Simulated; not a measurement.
# SnTiPt, a composed functional: a self-consistent calculation at fixed positions

Program: an electronic-structure code (development build), plane waves with its own PAW datasets. The cell matches entry 1522660 of the Crystallography Open Database, at 1.042 times its volume per atom.

## Input

Lengths are in Å, energies in eV and positions fractional. Keys for the starting density, mixing and convergence are left out.

```yaml
crystal:
  lattice:
    - [0.0, 3.122518, 3.122518]
    - [3.122518, 0.0, 3.122518]
    - [3.122518, 3.122518, 0.0]
  atoms:
    - { symbol: Sn, position: [0.5, 0.5, 0.5] }
    - { symbol: Ti, position: [0.0, 0.0, 0.0] }
    - { symbol: Pt, position: [0.25, 0.25, 0.25] }
kpoints:
  mp_grid: { grid: [3, 3, 3], shift: [0, 0, 0] }
magnetization:
  spin_polarized: false
scf:
  occupations: { method: fermi_dirac }
hamiltonian:
  pseudopotentials: { kind: paw }
  xc:
    exchange: pbe
    correlation: pbe
    exx: [{ coeff: 0.244, omega: 0.823 }, { coeff: 0.083 }]
basis:
  ecutwfc: 420
```

## Result

The hybrid ran on the mesh above. Its free energy and density were then corrected to a 5×5×5 mesh, by adding the change that a PBE run showed between the two meshes.

- Free energy: -21054.0030 eV per cell, -7018.0010 eV per atom (its zero depends on the PAW datasets)
- Valence electrons: 44
- k-points at the start of the run: 4
- Spin: not polarised

Electrons near each atom are the smooth valence density's integral over a sphere (radii in Å: Sn 1.40, Ti 1.40, Pt 1.40). The spheres may overlap, only waves up to 11 Å⁻¹ are summed, and the values aren't ionic charges.

| Atom | Electrons |
|---|---|
| Sn 1 | 12.42 |
| Ti 2 | 10.72 |
| Pt 3 | 17.26 |

Long-wave Fourier components of the smooth valence density, as the integral over the cell of the density times exp(-iG·r), in electrons:

| h k l | d, Å | Re | Im |
|---|---|---|---|
| 0 0 1 | 3.606 | -1.19 | -12.6 |
| 0 1 0 | 3.606 | -1.19 | -12.6 |
| 1 0 0 | 3.606 | -1.19 | -12.6 |
| 1 1 1 | 3.606 | -1.19 | 12.6 |
| 0 1 1 | 3.123 | 4.57 | 0.00 |
| 1 0 1 | 3.123 | 4.57 | 0.00 |
| 1 1 0 | 3.123 | 4.57 | 0.00 |
| 0 1 -1 | 2.208 | 18.7 | 0.00 |
| 1 0 -1 | 2.208 | 18.7 | 0.00 |
| 1 1 2 | 2.208 | 18.7 | 0.00 |
| 1 -1 0 | 2.208 | 18.7 | 0.00 |
| 1 2 1 | 2.208 | 18.7 | 0.00 |
| 2 1 1 | 2.208 | 18.7 | 0.00 |
| 0 1 2 | 1.883 | -0.38 | 5.53 |

This state isn't known to be the ground state.
